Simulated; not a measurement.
# Si2Ir2La, PBE with spin-orbit coupling: a self-consistent calculation at fixed positions

Program: an electronic-structure code (development build), plane waves with its own PAW datasets. The cell matches entry 1539359 of the Crystallography Open Database, at 1.006 times its volume per atom.

## Input

Lengths are in Å, energies in eV and positions fractional. Keys for the starting density, mixing and convergence are left out.

```yaml
crystal:
  lattice:
    - [-2.05137207, 2.05137207, 5.13494405]
    - [2.05137207, -2.05137207, 5.13494405]
    - [2.05137207, 2.05137207, -5.13494405]
  atoms:
    - { symbol: Si, position: [0.373, 0.373, 0.0] }
    - { symbol: Si, position: [0.627, 0.627, 0.0] }
    - { symbol: Ir, position: [0.75, 0.25, 0.5], spin: 1, spin_axis: [0.34782, 0.34782, -0.87066] }
    - { symbol: Ir, position: [0.25, 0.75, 0.5], spin: 1, spin_axis: [0.34782, 0.34782, -0.87066] }
    - { symbol: La, position: [0.0, 0.0, 0.0] }
kpoints:
  mp_grid: { grid: [5, 5, 6], shift: [0.0, 0.0, 0.5] }
magnetization:
  noncollinear: true
  spin_orbit: true
scf:
  occupations: { method: fermi_dirac }
hamiltonian:
  pseudopotentials: { kind: paw_fr }
  xc: pbe
basis:
  ecutwfc: 420
```

## Result

- Free energy: -31466.4916 eV per cell, -6293.2983 eV per atom (its zero depends on the PAW datasets)
- Energy extrapolated to zero smearing: -31466.4622 eV per cell
- Valence electrons: 53
- k-points at the start of the run: 45
- Spin: spinor wavefunctions, with every site's spin moment under 0.01 μB

Electrons near each atom are the smooth valence density's integral over a sphere (radii in Å: Si 1.40, Ir 1.40, La 1.40). The spheres may overlap, only waves up to 11 Å⁻¹ are summed, and the values aren't ionic charges.

| Atom | Electrons |
|---|---|
| Si 1 | 3.98 |
| Si 2 | 3.98 |
| Ir 3 | 16.24 |
| Ir 4 | 16.24 |
| La 5 | 8.29 |

Long-wave Fourier components of the smooth valence density, as its integral over the cell times exp(-iG·r), in electrons:

| h k l | d, Å | Re | Im |
|---|---|---|---|
| 1 1 -1 | 5.135 | -20.6 | 0.00 |
| 0 1 0 | 3.810 | 3.14 | 0.00 |
| 0 1 -1 | 3.810 | 3.14 | 0.00 |
| 1 0 0 | 3.810 | 3.14 | 0.00 |
| 1 0 -1 | 3.810 | 3.14 | 0.00 |
| 0 0 1 | 2.901 | -13.6 | 0.00 |
| 1 -1 0 | 2.901 | -13.6 | 0.00 |
| 1 2 -2 | 2.628 | 4.10 | 0.00 |
| 1 2 -1 | 2.628 | 4.10 | 0.00 |
| 2 1 -2 | 2.628 | 4.10 | 0.00 |
| 2 1 -1 | 2.628 | 4.10 | 0.00 |
| 2 2 -2 | 2.567 | 18.1 | 0.00 |
| 0 2 -1 | 2.526 | 19.1 | 0.00 |
| 1 1 0 | 2.526 | 19.1 | 0.00 |

This state isn't known to be the ground state.
